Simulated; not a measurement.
# SnI2, r2SCAN with spin-orbit coupling: a self-consistent calculation at fixed positions

Program: an electronic-structure code (development build), plane waves with its own PAW datasets. The cell is a known structure type with other elements put in, at an estimated volume. It was generated, and needn't be a real material.

## Input

Lengths are in Å, energies in eV and positions fractional. Keys for the starting density, mixing and convergence are left out.

```yaml
crystal:
  lattice:
    - [4.564449, 0.0, 0.0]
    - [-2.282225, 3.952932, 0.0]
    - [0.0, 0.0, 6.742258]
  atoms:
    - { symbol: Sn, position: [0.0, 0.0, 0.0] }
    - { symbol: I, position: [0.3333, 0.6667, 0.2] }
    - { symbol: I, position: [0.6667, 0.3333, 0.8] }
kpoints:
  mp_grid: { grid: [5, 5, 3], shift: [0.0, 0.0, 0.0] }
magnetization:
  noncollinear: true
  spin_orbit: true
scf:
  occupations: { method: cold, width: 0.0233 }
hamiltonian:
  pseudopotentials: { kind: paw_fr }
  xc: r2scan
basis:
  ecutwfc: 500
```

## Result

- Free energy: -21061.0709 eV per cell, -7020.3570 eV per atom (its zero depends on the PAW datasets)
- Energy extrapolated to zero smearing: -21061.0709 eV per cell
- Valence electrons: 48
- k-points at the start of the run: 24
- Spin: spinor wavefunctions, with every site's spin moment under 0.01 μB

Electrons near each atom are the smooth valence density's integral over a sphere (radii in Å: Sn 1.40, I 1.40). The spheres may overlap, only waves up to 11 Å⁻¹ are summed, and the values aren't ionic charges.

| Atom | Electrons |
|---|---|
| Sn 1 | 12.16 |
| I 2 | 15.18 |
| I 3 | 15.18 |

Long-wave Fourier components of the smooth valence density, as the integral over the cell of the density times exp(-iG·r), in electrons:

| h k l | d, Å | Re | Im |
|---|---|---|---|
| 0 0 1 | 6.742 | 21.5 | 0.00 |
| 1 0 0 | 3.953 | -2.53 | 0.00 |
| 0 1 0 | 3.953 | -2.53 | 0.00 |
| 1 -1 0 | 3.953 | -2.54 | 0.00 |
| 1 0 1 | 3.410 | -13.0 | 0.00 |
| 1 0 -1 | 3.410 | 24.0 | 0.00 |
| 0 1 1 | 3.410 | 24.0 | 0.00 |
| 0 1 -1 | 3.410 | -13.0 | 0.00 |
| 1 -1 1 | 3.410 | 23.9 | 0.00 |
| 1 -1 -1 | 3.410 | -13.0 | 0.00 |
| 0 0 2 | 3.371 | -8.96 | 0.00 |
| 0 1 2 | 2.565 | 23.0 | 0.00 |
| 0 1 -2 | 2.565 | 5.16 | 0.00 |
| 1 0 2 | 2.565 | 5.16 | 0.00 |

This state isn't known to be the ground state.
